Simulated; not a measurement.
# Mn4Sb4S8Br4, revPBE: a self-consistent calculation at fixed positions

Program: an electronic-structure code (development build), plane waves with its own PAW datasets. The cell is strained, with displaced atoms. It was generated, and needn't be a real material.

## Input

Lengths are in Å, energies in eV and positions fractional. Keys for the starting density, mixing and convergence are left out.

```yaml
crystal:
  lattice:
    - [0.008277, 7.946443, -0.000349]
    - [6.508618, -1.979803, -0.003455]
    - [0.18143, 3.973836, -9.858598]
  atoms:
    - { symbol: Mn, position: [0.248935, 0.998263, 0.501589] }
    - { symbol: Mn, position: [0.754512, 0.994853, 0.502967] }
    - { symbol: Sb, position: [0.233741, 0.576652, 0.811578] }
    - { symbol: Sb, position: [0.736988, 0.58886, 0.809705] }
    - { symbol: Sb, position: [0.264758, 0.423734, 0.184465] }
    - { symbol: Sb, position: [0.754179, 0.402309, 0.196664] }
    - { symbol: S, position: [0.079823, 0.838478, 0.759051] }
    - { symbol: S, position: [0.586797, 0.847974, 0.755664] }
    - { symbol: S, position: [0.404075, 0.146737, 0.246104] }
    - { symbol: S, position: [0.925745, 0.155069, 0.232408] }
    - { symbol: Br, position: [0.471992, 0.739358, 0.428648] }
    - { symbol: Br, position: [0.971459, 0.73164, 0.43293] }
    - { symbol: Br, position: [0.030668, 0.257921, 0.568256] }
    - { symbol: Br, position: [0.518297, 0.25972, 0.577897] }
    - { symbol: S, position: [0.158731, 0.728993, 0.049043] }
    - { symbol: S, position: [0.654292, 0.711963, 0.051377] }
    - { symbol: S, position: [0.342188, 0.282028, 0.957763] }
    - { symbol: S, position: [0.835487, 0.279691, 0.953748] }
    - { symbol: Mn, position: [0.005563, 0.996881, 0.001959] }
    - { symbol: Mn, position: [0.499006, 0.007292, 0.995162] }
kpoints:
  mp_grid: { grid: [3, 3, 2], shift: [0.0, 0.0, 0.5] }
magnetization:
  spin_polarized: false
scf:
  occupations: { method: fermi_dirac }
  lower_state_search: "off"
hamiltonian:
  pseudopotentials: { kind: paw }
  xc: revpbe
basis:
  ecutwfc: 420
```

## Result

- Free energy: -59957.8850 eV per cell, -2997.8942 eV per atom (its zero depends on the PAW datasets)
- Energy extrapolated to zero smearing: -59957.3554 eV per cell
- Valence electrons: 196
- k-points at the start of the run: 9
- Spin: not polarised

Electrons near each atom are the smooth valence density's integral over a sphere (radii in Å: Mn 1.40, Sb 1.40, S 1.32, Br 1.40). The spheres may overlap, only waves up to 11 Å⁻¹ are summed, and the values aren't ionic charges.

| Atom | Electrons |
|---|---|
| Mn 1 | 13.92 |
| Mn 2 | 13.88 |
| Sb 3 | 12.83 |
| Sb 4 | 12.88 |
| Sb 5 | 12.90 |
| Sb 6 | 12.86 |
| S 7 | 5.23 |
| S 8 | 5.22 |
| S 9 | 5.19 |
| S 10 | 5.25 |
| Br 11 | 6.02 |
| Br 12 | 6.03 |
| Br 13 | 6.03 |
| Br 14 | 6.02 |
| S 15 | 5.21 |
| S 16 | 5.21 |
| S 17 | 5.28 |
| S 18 | 5.21 |
| Mn 19 | 13.96 |
| Mn 20 | 13.93 |

Long-wave Fourier components of the smooth valence density, as its integral over the cell times exp(-iG·r), in electrons:

| h k l | d, Å | Re | Im |
|---|---|---|---|
| 0 0 1 | 9.858 | 19.9 | 0.51 |
| 1 0 1 | 7.108 | -1.28 | -0.95 |
| 1 0 0 | 7.082 | -0.06 | -1.30 |
| 0 1 0 | 6.510 | 15.9 | -0.16 |
| 1 -1 0 | 5.632 | 1.30 | -1.15 |
| 1 -1 1 | 5.594 | -0.40 | 0.03 |
| 0 1 1 | 5.479 | -40.6 | -1.09 |
| 0 1 -1 | 5.386 | 6.85 | -1.55 |
| 1 0 2 | 4.986 | 0.03 | -2.48 |
| 1 0 -1 | 4.959 | -0.11 | -1.08 |
| 0 0 2 | 4.929 | 26.8 | -1.20 |
| 1 -1 -1 | 4.399 | -0.43 | -0.81 |
| 1 -1 2 | 4.345 | 2.73 | -2.93 |
| 1 1 1 | 4.271 | -0.11 | -1.85 |

This state isn't known to be the ground state.
